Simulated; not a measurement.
# Ag2Ba2Te2, PBEsol: a self-consistent calculation at fixed positions

Program: an electronic-structure code (development build), plane waves with its own PAW datasets. The cell is a known structure type with other elements put in, at an estimated volume. It was generated, and needn't be a real material.

## Input

Lengths are in Å, energies in eV and positions fractional. Keys for the starting density, mixing and convergence are left out.

```yaml
crystal:
  lattice:
    - [2.29823, 3.980648, 0.0]
    - [-2.29823, 3.980648, 0.0]
    - [0.0, 0.0, 10.254434]
  atoms:
    - { symbol: Ag, position: [0.3333, 0.3334, 0.75] }
    - { symbol: Ag, position: [0.6666, 0.6667, 0.25] }
    - { symbol: Ba, position: [0.0, 0.0, 0.0] }
    - { symbol: Ba, position: [0.0, 0.0, 0.5] }
    - { symbol: Te, position: [0.3333, 0.3334, 0.25] }
    - { symbol: Te, position: [0.6666, 0.6667, 0.75] }
kpoints:
  mp_grid: { grid: [5, 5, 2], shift: [0.0, 0.0, 0.5] }
magnetization:
  spin_polarized: false
scf:
  occupations: { method: gaussian, width: 0.1057 }
  lower_state_search: "off"
hamiltonian:
  pseudopotentials: { kind: paw }
  xc: pbesol
basis:
  ecutwfc: 420
```

## Result

- Free energy: -40577.3765 eV per cell, -6762.8961 eV per atom (its zero depends on the PAW datasets)
- Energy extrapolated to zero smearing: -40577.3601 eV per cell
- Valence electrons: 90
- k-points at the start of the run: 9
- Spin: not polarised

Electrons near each atom are the smooth valence density's integral over a sphere (radii in Å: Ag 1.40, Ba 1.40, Te 1.40). The spheres may overlap, only waves up to 11 Å⁻¹ are summed, and the values aren't ionic charges.

| Atom | Electrons |
|---|---|
| Ag 1 | 18.20 |
| Ag 2 | 18.20 |
| Ba 3 | 7.36 |
| Ba 4 | 7.36 |
| Te 5 | 14.23 |
| Te 6 | 14.23 |

Long-wave Fourier components of the smooth valence density, as its integral over the cell times exp(-iG·r), in electrons:

| h k l | d, Å | Re | Im |
|---|---|---|---|
| 0 0 2 | 5.127 | -45.6 | 0.00 |
| 0 1 0 | 3.981 | -16.2 | 0.01 |
| 1 0 0 | 3.981 | -16.2 | -0.01 |
| 1 1 0 | 3.981 | -16.2 | 0.00 |
| 0 1 1 | 3.711 | 5.79 | 0.00 |
| 0 1 -1 | 3.711 | -5.79 | 0.00 |
| 1 0 1 | 3.711 | 5.79 | 0.00 |
| 1 0 -1 | 3.711 | -5.79 | 0.00 |
| 1 1 1 | 3.711 | -5.79 | 0.00 |
| 1 1 -1 | 3.711 | 5.79 | 0.00 |
| 0 1 2 | 3.144 | 30.2 | -0.01 |
| 0 1 -2 | 3.144 | 30.2 | -0.01 |
| 1 0 2 | 3.144 | 30.2 | 0.01 |
| 1 0 -2 | 3.144 | 30.2 | 0.01 |

This state isn't known to be the ground state.
